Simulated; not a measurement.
# F6TiAg, PBE +U: a self-consistent calculation at fixed positions

Program: an electronic-structure code (development build), plane waves with its own PAW datasets. The cell is strained, with displaced atoms. It was generated, and needn't be a real material.

## Input

Lengths are in Å, energies in eV and positions fractional. Keys for the starting density, mixing and convergence are left out.

```yaml
crystal:
  lattice:
    - [5.095233, -0.052187, -0.005285]
    - [-2.475244, 4.515284, 0.01623]
    - [-0.098824, -2.95051, 4.781936]
  atoms:
    - { symbol: F, position: [0.536828, 0.419201, 0.731627], spin: 0.0 }
    - { symbol: F, position: [0.374974, 0.509556, 0.278486], spin: 0.0 }
    - { symbol: Ti, position: [0.522126, 0.989926, 0.495798], spin: 1.0 }
    - { symbol: F, position: [0.299071, 0.894303, 0.759623], spin: 0.0 }
    - { symbol: F, position: [0.725795, 0.098725, 0.27218], spin: 0.0 }
    - { symbol: F, position: [0.86944, 0.127209, 0.68964], spin: 0.0 }
    - { symbol: F, position: [0.140873, 0.876697, 0.281549], spin: 0.0 }
    - { symbol: Ag, position: [0.021617, 0.013025, 0.001358], spin: 0.0 }
kpoints:
  mp_grid: { grid: [4, 5, 4], shift: [0.5, 0.5, 0.0] }
magnetization:
  spin_polarized: true
scf:
  occupations: { method: fermi_dirac, width: 0.0218 }
hamiltonian:
  pseudopotentials: { kind: paw }
  xc: pbe
  hubbard:
    projectors: all-electron-ortho-atomic
    sites: [{ species: Ti, l: d, u_eff: 3.58 }]
basis:
  ecutwfc: 420
```

## Result

- Free energy: -14939.9112 eV per cell, -1867.4889 eV per atom (its zero depends on the PAW datasets)
- Energy extrapolated to zero smearing: -14939.9073 eV per cell
- Valence electrons: 73
- k-points at the start of the run: 40
- Spin: collinear
- Total spin moment of the cell: about 1.0 μB

Electrons near each atom are the smooth valence density's integral over a sphere (radii in Å: F 0.96, Ti 1.40, Ag 1.40). The spheres may overlap, only waves up to 11 Å⁻¹ are summed, and the values aren't ionic charges. The spin moments are the program's own, from other spheres that don't overlap.

| Atom | Electrons | Spin moment, μB |
|---|---|---|
| F 1 | 6.67 | 0.08 |
| F 2 | 6.75 | 0.07 |
| Ti 3 | 12.75 | 0.00 |
| F 4 | 6.71 | 0.11 |
| F 5 | 6.77 | 0.04 |
| F 6 | 6.80 | 0.02 |
| F 7 | 6.72 | 0.06 |
| Ag 8 | 17.91 | 0.54 |

Eigenvalues of the Hubbard occupation matrices (spin up; spin down):

- Ti 3 3d: 0.14 0.16 0.16 0.25 0.27; 0.15 0.16 0.17 0.25 0.27

Long-wave Fourier components of the smooth valence density, as the integral over the cell of the density times exp(-iG·r), in electrons:

| h k l | d, Å | Re | Im |
|---|---|---|---|
| 0 0 1 | 4.791 | 0.52 | -0.58 |
| 0 1 -1 | 4.271 | 0.73 | 0.19 |
| 1 -1 0 | 4.244 | 4.90 | 2.26 |
| 1 0 0 | 4.239 | 1.15 | -3.93 |
| 0 1 0 | 3.828 | 29.4 | -3.09 |
| 1 0 -1 | 3.786 | 24.0 | -1.88 |
| 1 -1 1 | 3.738 | 26.0 | -4.53 |
| 1 -1 -1 | 2.810 | 13.8 | -3.94 |
| 0 1 -2 | 2.789 | 17.8 | 0.66 |
| 1 0 1 | 2.788 | 15.3 | -5.75 |
| 1 1 -1 | 2.587 | 2.60 | -4.95 |
| 1 -2 1 | 2.574 | 6.20 | -0.19 |
| 2 -1 0 | 2.547 | 1.89 | -3.79 |
| 0 1 1 | 2.434 | 7.14 | 0.14 |

This state isn't known to be the ground state.
